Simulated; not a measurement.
# KAg2PS4, a composed functional: a self-consistent calculation at fixed positions

Program: an electronic-structure code (development build), plane waves with its own PAW datasets. The cell matches entry 1509658 of the Crystallography Open Database, at 1.011 times its volume per atom.

## Input

Lengths are in Å, energies in eV and positions fractional. Keys for the starting density, mixing and convergence are left out.

```yaml
crystal:
  lattice:
    - [-3.335361, 3.335361, 4.099166]
    - [3.335361, -3.335361, 4.099166]
    - [3.335361, 3.335361, -4.099166]
  atoms:
    - { symbol: K, position: [0.5, 0.5, 0.0] }
    - { symbol: Ag, position: [0.75, 0.25, 0.5] }
    - { symbol: Ag, position: [0.25, 0.75, 0.5] }
    - { symbol: P, position: [0.0, 0.0, 0.0] }
    - { symbol: S, position: [0.32111, 0.32111, 0.36262] }
    - { symbol: S, position: [0.67889, 0.04151, 0.0] }
    - { symbol: S, position: [0.95849, 0.95849, 0.63738] }
    - { symbol: S, position: [0.04151, 0.67889, 0.0] }
kpoints:
  mp_grid: { grid: [2, 2, 2], shift: [0, 0, 0] }
magnetization:
  spin_polarized: false
scf:
  occupations: { method: fermi_dirac }
hamiltonian:
  pseudopotentials: { kind: paw }
  xc:
    exchange: pbe
    correlation: pbe
    exx: { coeff: 0.383, omega: 0.328 }
basis:
  ecutwfc: 420
```

## Result

The hybrid ran on the mesh above. Its free energy and density were then corrected to a 4×4×4 mesh, by adding the change that a PBE run showed between the two meshes.

- Free energy: -21102.4545 eV per cell, -2637.8068 eV per atom (its zero depends on the PAW datasets)
- Valence electrons: 76
- k-points at the start of the run: 4
- Spin: not polarised

Electrons near each atom are the smooth valence density's integral over a sphere (radii in Å: K 1.40, Ag 1.40, P 1.39, S 1.32). The spheres may overlap, only waves up to 11 Å⁻¹ are summed, and the values aren't ionic charges.

| Atom | Electrons |
|---|---|
| K 1 | 7.83 |
| Ag 2 | 18.01 |
| Ag 3 | 18.01 |
| P 4 | 5.48 |
| S 5 | 5.49 |
| S 6 | 5.49 |
| S 7 | 5.49 |
| S 8 | 5.49 |

Long-wave Fourier components of the smooth valence density, as its integral over the cell times exp(-iG·r), in electrons:

| h k l | d, Å | Re | Im |
|---|---|---|---|
| 0 1 -1 | 5.174 | 1.18 | 0.00 |
| 1 0 0 | 5.174 | 1.18 | 0.00 |
| 0 1 0 | 5.174 | 1.18 | 0.00 |
| 1 0 -1 | 5.174 | 1.18 | 0.00 |
| 0 0 1 | 4.717 | -18.9 | 0.00 |
| 1 -1 0 | 4.717 | -18.9 | 0.00 |
| 1 1 -1 | 4.099 | -24.0 | 0.00 |
| 1 -1 1 | 3.335 | 26.6 | 0.00 |
| 1 -1 -1 | 3.335 | 26.6 | 0.00 |
| 0 2 -1 | 3.094 | 32.4 | -8.97 |
| 1 1 0 | 3.094 | 32.4 | 8.97 |
| 1 1 -2 | 3.094 | 32.4 | 8.97 |
| 2 0 -1 | 3.094 | 32.4 | -8.97 |
| 0 1 1 | 2.803 | -5.01 | 5.07 |

This state isn't known to be the ground state.
